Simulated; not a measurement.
# O6Li2I2, r2SCAN: a self-consistent calculation at fixed positions

Program: an electronic-structure code (development build), plane waves with its own PAW datasets. The cell is strained, with displaced atoms. It was generated, and needn't be a real material.

## Input

Lengths are in Å, energies in eV and positions fractional. Keys for the starting density, mixing and convergence are left out.

```yaml
crystal:
  lattice:
    - [5.569805, 0.063407, -0.046178]
    - [-2.72999, 4.636635, 0.109746]
    - [-0.043582, 0.094436, 5.274702]
  atoms:
    - { symbol: O, position: [0.332509, 0.085292, 0.907354] }
    - { symbol: O, position: [0.270835, 0.338147, 0.408121] }
    - { symbol: O, position: [0.896375, 0.260353, 0.936909] }
    - { symbol: O, position: [0.642763, 0.892542, 0.423285] }
    - { symbol: O, position: [0.778042, 0.651165, 0.938036] }
    - { symbol: O, position: [0.098518, 0.734699, 0.425108] }
    - { symbol: Li, position: [0.009793, 0.012838, 0.68645] }
    - { symbol: Li, position: [0.049529, 0.012683, 0.146765] }
    - { symbol: I, position: [0.333802, 0.679125, 0.263768] }
    - { symbol: I, position: [0.67066, 0.36746, 0.706396] }
kpoints:
  mp_grid: { grid: [4, 4, 4], shift: [0.0, 0.5, 0.0] }
magnetization:
  spin_polarized: false
scf:
  occupations: { method: fermi_dirac }
  lower_state_search: "off"
hamiltonian:
  pseudopotentials: { kind: paw }
  xc: r2scan
basis:
  ecutwfc: 500
```

## Result

- Free energy: -18870.1746 eV per cell, -1887.0175 eV per atom (its zero depends on the PAW datasets)
- Energy extrapolated to zero smearing: -18870.1746 eV per cell
- Valence electrons: 76
- k-points at the start of the run: 32
- Spin: not polarised

Electrons near each atom are the smooth valence density's integral over a sphere (radii in Å: O 0.95, Li 1.40, I 1.40). The spheres may overlap, only waves up to 11 Å⁻¹ are summed, and the values aren't ionic charges.

| Atom | Electrons |
|---|---|
| O 1 | 5.63 |
| O 2 | 5.78 |
| O 3 | 5.60 |
| O 4 | 5.82 |
| O 5 | 5.71 |
| O 6 | 5.87 |
| Li 7 | 3.10 |
| Li 8 | 3.25 |
| I 9 | 16.39 |
| I 10 | 15.28 |

Long-wave Fourier components of the smooth valence density, as the integral over the cell of the density times exp(-iG·r), in electrons:

| h k l | d, Å | Re | Im |
|---|---|---|---|
| 0 0 1 | 5.271 | -3.78 | -0.90 |
| 1 0 0 | 4.832 | -5.46 | -1.05 |
| 1 -1 0 | 4.732 | -5.39 | -3.64 |
| 0 1 0 | 4.665 | -7.68 | 2.07 |
| 1 -1 -1 | 3.581 | -21.9 | -7.06 |
| 1 0 1 | 3.569 | -17.8 | 6.02 |
| 0 1 1 | 3.559 | 23.6 | -6.30 |
| 1 0 -1 | 3.555 | 26.4 | 3.41 |
| 1 -1 1 | 3.465 | 23.9 | -2.72 |
| 0 1 -1 | 3.432 | -17.9 | -3.98 |
| 2 -1 0 | 2.784 | 10.9 | -1.33 |
| 1 1 0 | 2.743 | 10.9 | -3.98 |
| 1 -2 0 | 2.688 | 12.0 | 6.45 |
| 0 0 2 | 2.636 | -4.06 | 14.0 |

This state isn't known to be the ground state.
